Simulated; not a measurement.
# SnNi2Cu, r2SCAN: a self-consistent calculation at fixed positions

Program: an electronic-structure code (development build), plane waves with its own PAW datasets. The cell is strained, with displaced atoms. It was generated, and needn't be a real material.

## Input

Lengths are in Å, energies in eV and positions fractional. Keys for the starting density, mixing and convergence are left out.

```yaml
crystal:
  lattice:
    - [0.118168, 2.907931, 2.869019]
    - [3.127816, 0.081959, 2.905228]
    - [3.20825, 3.024575, 0.001524]
  atoms:
    - { symbol: Sn, position: [0.471916, 0.617917, 0.420929] }
    - { symbol: Ni, position: [0.294981, 0.353748, 0.113448] }
    - { symbol: Ni, position: [0.802093, 0.673559, 0.724165] }
    - { symbol: Cu, position: [0.989744, 0.01278, 0.042262] }
kpoints:
  mp_grid: { grid: [5, 5, 5], shift: [0.5, 0.0, 0.0] }
magnetization:
  spin_polarized: false
scf:
  occupations: { method: fermi_dirac }
  lower_state_search: "off"
hamiltonian:
  pseudopotentials: { kind: paw }
  xc: r2scan
basis:
  ecutwfc: 500
```

## Result

- Free energy: -24359.6307 eV per cell, -6089.9077 eV per atom (its zero depends on the PAW datasets)
- Energy extrapolated to zero smearing: -24359.5964 eV per cell
- Valence electrons: 69
- k-points at the start of the run: 63
- Spin: not polarised

Electrons near each atom are the smooth valence density's integral over a sphere (radii in Å: Sn 1.40, Ni 1.38, Cu 1.40). The spheres may overlap, only waves up to 11 Å⁻¹ are summed, and the values aren't ionic charges.

| Atom | Electrons |
|---|---|
| Sn 1 | 12.73 |
| Ni 2 | 18.03 |
| Ni 3 | 18.09 |
| Cu 4 | 19.00 |

Long-wave Fourier components of the smooth valence density, as the integral over the cell of the density times exp(-iG·r), in electrons:

| h k l | d, Å | Re | Im |
|---|---|---|---|
| 0 0 1 | 3.500 | 15.6 | -3.59 |
| 1 1 1 | 3.500 | 11.4 | -3.02 |
| 0 1 0 | 3.382 | -6.79 | 6.16 |
| 1 0 0 | 3.326 | 7.11 | -0.77 |
| 0 1 1 | 3.104 | -2.62 | -18.3 |
| 1 0 1 | 2.920 | -4.29 | -3.03 |
| 1 1 0 | 2.886 | -0.22 | 4.32 |
| 1 1 2 | 2.200 | 33.8 | 9.25 |
| 1 2 1 | 2.127 | 31.0 | -7.76 |
| 1 0 -1 | 2.100 | 30.6 | -13.0 |
| 0 1 -1 | 2.066 | 24.1 | -10.3 |
| 1 -1 0 | 2.060 | 32.2 | 2.08 |
| 2 1 1 | 2.040 | 37.2 | -5.80 |
| 1 2 2 | 1.888 | -2.70 | -9.06 |

This state isn't known to be the ground state. Spin polarisation was switched off, and a magnetic state may lie much lower.
